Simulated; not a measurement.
# Rb2Au2Se2, PBE: a self-consistent calculation at fixed positions

Program: an electronic-structure code (development build), plane waves with its own PAW datasets. The cell is a known structure type with other elements put in, at an estimated volume. It was generated, and needn't be a real material.

## Input

Lengths are in Å, energies in eV and positions fractional. Keys for the starting density, mixing and convergence are left out.

```yaml
crystal:
  lattice:
    - [3.364864, 4.114977, 0.0]
    - [3.364864, -4.114977, 0.0]
    - [0.0, 0.0, -6.68614]
  atoms:
    - { symbol: Rb, position: [0.3753, 0.6247, 0.75] }
    - { symbol: Rb, position: [0.6247, 0.3753, 0.25] }
    - { symbol: Au, position: [0.0, 0.0, 0.0] }
    - { symbol: Au, position: [0.0, 0.0, 0.5] }
    - { symbol: Se, position: [0.8, 0.2, 0.75] }
    - { symbol: Se, position: [0.2, 0.8, 0.25] }
kpoints:
  mp_grid: { grid: [4, 4, 3], shift: [0.0, 0.0, 0.0] }
magnetization:
  spin_polarized: false
scf:
  occupations: { method: fermi_dirac, width: 0.1353 }
  lower_state_search: "off"
hamiltonian:
  pseudopotentials: { kind: paw }
  xc: pbe
basis:
  ecutwfc: 420
```

## Result

- Free energy: -43775.6678 eV per cell, -7295.9446 eV per atom (its zero depends on the PAW datasets)
- Energy extrapolated to zero smearing: -43775.6676 eV per cell
- Valence electrons: 88
- k-points at the start of the run: 14
- Spin: not polarised

Electrons near each atom are the smooth valence density's integral over a sphere (radii in Å: Rb 1.40, Au 1.40, Se 1.40). The spheres may overlap, only waves up to 11 Å⁻¹ are summed, and the values aren't ionic charges.

| Atom | Electrons |
|---|---|
| Rb 1 | 7.47 |
| Rb 2 | 7.47 |
| Au 3 | 18.00 |
| Au 4 | 18.00 |
| Se 5 | 15.32 |
| Se 6 | 15.32 |

Long-wave Fourier components of the smooth valence density, as its integral over the cell times exp(-iG·r), in electrons:

| h k l | d, Å | Re | Im |
|---|---|---|---|
| 0 1 0 | 5.210 | 31.3 | 0.00 |
| 1 0 0 | 5.210 | 31.3 | 0.00 |
| 1 -1 0 | 4.115 | 8.11 | 0.00 |
| 0 1 1 | 4.109 | 16.4 | 0.00 |
| 0 1 -1 | 4.109 | -16.4 | 0.00 |
| 1 0 1 | 4.109 | -16.4 | 0.00 |
| 1 0 -1 | 4.109 | 16.4 | 0.00 |
| 1 -1 1 | 3.505 | -23.9 | 0.00 |
| 1 -1 -1 | 3.505 | 23.9 | 0.00 |
| 1 1 0 | 3.365 | 58.2 | 0.00 |
| 0 0 2 | 3.343 | -7.36 | 0.00 |
| 0 1 2 | 2.814 | 21.2 | 0.00 |
| 0 1 -2 | 2.814 | 21.2 | 0.00 |
| 1 0 2 | 2.814 | 21.2 | 0.00 |

This state isn't known to be the ground state.
